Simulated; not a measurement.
# O2Bi2F2Ca2Tl, a composed functional: a self-consistent calculation at fixed positions

Program: an electronic-structure code (development build), plane waves with its own PAW datasets. The cell is a crystal's, with a point defect. It was generated, and needn't be a real material.

## Input

Lengths are in Å, energies in eV and positions fractional. Keys for the starting density, mixing and convergence are left out.

```yaml
crystal:
  lattice:
    - [2.793404, 2.753302, -0.006343]
    - [2.816116, -2.776014, -0.036521]
    - [0.10868, -0.076514, -13.863682]
  atoms:
    - { symbol: O, position: [0.256336, 0.272872, 0.00733] }
    - { symbol: O, position: [0.760012, 0.776988, 0.006678] }
    - { symbol: Bi, position: [0.246173, 0.725496, 0.911743] }
    - { symbol: Bi, position: [0.783254, 0.233872, 0.093892] }
    - { symbol: F, position: [0.236594, 0.174807, 0.503968] }
    - { symbol: F, position: [0.767925, 0.727069, 0.50592] }
    - { symbol: Ca, position: [0.181561, 0.734564, 0.603712] }
    - { symbol: Ca, position: [0.773361, 0.25414, 0.411559] }
    - { symbol: Tl, position: [0.272604, 0.722829, 0.194768] }
kpoints:
  mp_grid: { grid: [5, 5, 2], shift: [0.0, 0.5, 0.5] }
magnetization:
  spin_polarized: false
scf:
  occupations: { method: fermi_dirac }
  lower_state_search: "off"
hamiltonian:
  pseudopotentials: { kind: paw }
  xc: { exchange: r2scan, correlation: pbesol }
basis:
  ecutwfc: 500
```

## Result

- Free energy: -42739.9299 eV per cell, -4748.8811 eV per atom (its zero depends on the PAW datasets)
- Energy extrapolated to zero smearing: -42739.8723 eV per cell
- Valence electrons: 89
- k-points at the start of the run: 25
- Spin: not polarised

Electrons near each atom are the smooth valence density's integral over a sphere (radii in Å: O 0.95, Bi 1.40, F 0.96, Ca 1.40, Tl 1.40). The spheres may overlap, only waves up to 11 Å⁻¹ are summed, and the values aren't ionic charges.

| Atom | Electrons |
|---|---|
| O 1 | 5.70 |
| O 2 | 5.69 |
| Bi 3 | 12.60 |
| Bi 4 | 12.78 |
| F 5 | 6.78 |
| F 6 | 6.79 |
| Ca 7 | 8.42 |
| Ca 8 | 8.37 |
| Tl 9 | 11.33 |

Long-wave Fourier components of the smooth valence density, as its integral over the cell times exp(-iG·r), in electrons:

| h k l | d, Å | Re | Im |
|---|---|---|---|
| 0 0 1 | 13.862 | 10.8 | -11.6 |
| 0 0 2 | 6.931 | 32.6 | -10.1 |
| 0 0 3 | 4.621 | -10.3 | 4.26 |
| 0 1 0 | 3.953 | -0.78 | 9.08 |
| 1 0 0 | 3.922 | 6.14 | -8.30 |
| 0 1 1 | 3.821 | -11.9 | 2.57 |
| 0 1 -1 | 3.783 | 7.78 | 2.91 |
| 1 0 1 | 3.777 | 6.49 | -2.64 |
| 1 0 -1 | 3.771 | -11.8 | -5.30 |
| 0 0 4 | 3.466 | 1.96 | 7.17 |
| 0 1 2 | 3.462 | 2.91 | -6.77 |
| 1 0 2 | 3.418 | 4.36 | 3.91 |
| 1 0 -2 | 3.409 | 3.68 | 8.99 |
| 0 1 -2 | 3.407 | 2.17 | -5.03 |

This state isn't known to be the ground state.
